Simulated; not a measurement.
# Ir2Si2Dy, a composed functional: a self-consistent calculation at fixed positions

Program: an electronic-structure code (development build), plane waves with its own PAW datasets. The cell is a known structure type with other elements put in, at an estimated volume. It was generated, and needn't be a real material.

## Input

Lengths are in Å, energies in eV and positions fractional. Keys for the starting density, mixing and convergence are left out.

```yaml
crystal:
  lattice:
    - [0.0, 4.096051, 0.0]
    - [4.096051, 0.0, 0.0]
    - [2.048025, 2.048025, -5.057431]
  atoms:
    - { symbol: Ir, position: [0.75, 0.25, 0.5] }
    - { symbol: Ir, position: [0.25, 0.75, 0.5] }
    - { symbol: Si, position: [0.375, 0.375, 0.25] }
    - { symbol: Si, position: [0.625, 0.625, 0.75] }
    - { symbol: Dy, position: [0.0, 0.0, 0.0] }
kpoints:
  mp_grid: { grid: [5, 5, 4], shift: [0.5, 0.5, 0.5] }
magnetization:
  spin_polarized: false
scf:
  occupations: { method: fermi_dirac }
  lower_state_search: standard
hamiltonian:
  pseudopotentials: { kind: paw }
  xc: { exchange: r2scan, correlation: pbe }
basis:
  ecutwfc: 500
```

## Result

- Free energy: -35789.0750 eV per cell, -7157.8150 eV per atom (its zero depends on the PAW datasets)
- Energy extrapolated to zero smearing: -35788.9300 eV per cell
- Valence electrons: 62
- k-points at the start of the run: 50 (the crystal's symmetry wasn't imposed)
- Spin: not polarised

Electrons near each atom are the smooth valence density's integral over a sphere (radii in Å: Ir 1.40, Si 1.40, Dy 1.40). The spheres may overlap, only waves up to 11 Å⁻¹ are summed, and the values aren't ionic charges.

| Atom | Electrons |
|---|---|
| Ir 1 | 16.28 |
| Ir 2 | 16.28 |
| Si 3 | 3.99 |
| Si 4 | 3.99 |
| Dy 5 | 17.77 |

Long-wave Fourier components of the smooth valence density, as its integral over the cell times exp(-iG·r), in electrons:

| h k l | d, Å | Re | Im |
|---|---|---|---|
| 0 0 1 | 5.057 | -11.4 | 0.00 |
| 0 1 0 | 3.797 | 12.0 | 0.00 |
| 1 0 0 | 3.797 | 12.0 | 0.00 |
| 0 1 1 | 3.797 | 12.0 | 0.00 |
| 1 0 1 | 3.797 | 12.0 | 0.00 |
| 1 -1 0 | 2.896 | -5.13 | 0.00 |
| 1 1 1 | 2.896 | -5.13 | 0.00 |
| 0 1 -1 | 2.603 | 12.2 | 0.00 |
| 1 0 -1 | 2.603 | 12.2 | 0.00 |
| 0 1 2 | 2.603 | 12.2 | 0.00 |
| 1 0 2 | 2.603 | 12.2 | 0.00 |
| 0 0 2 | 2.529 | 26.0 | 0.00 |
| 1 1 0 | 2.513 | 27.2 | 0.00 |
| 1 -1 1 | 2.513 | 27.2 | 0.00 |

This state isn't known to be the ground state.
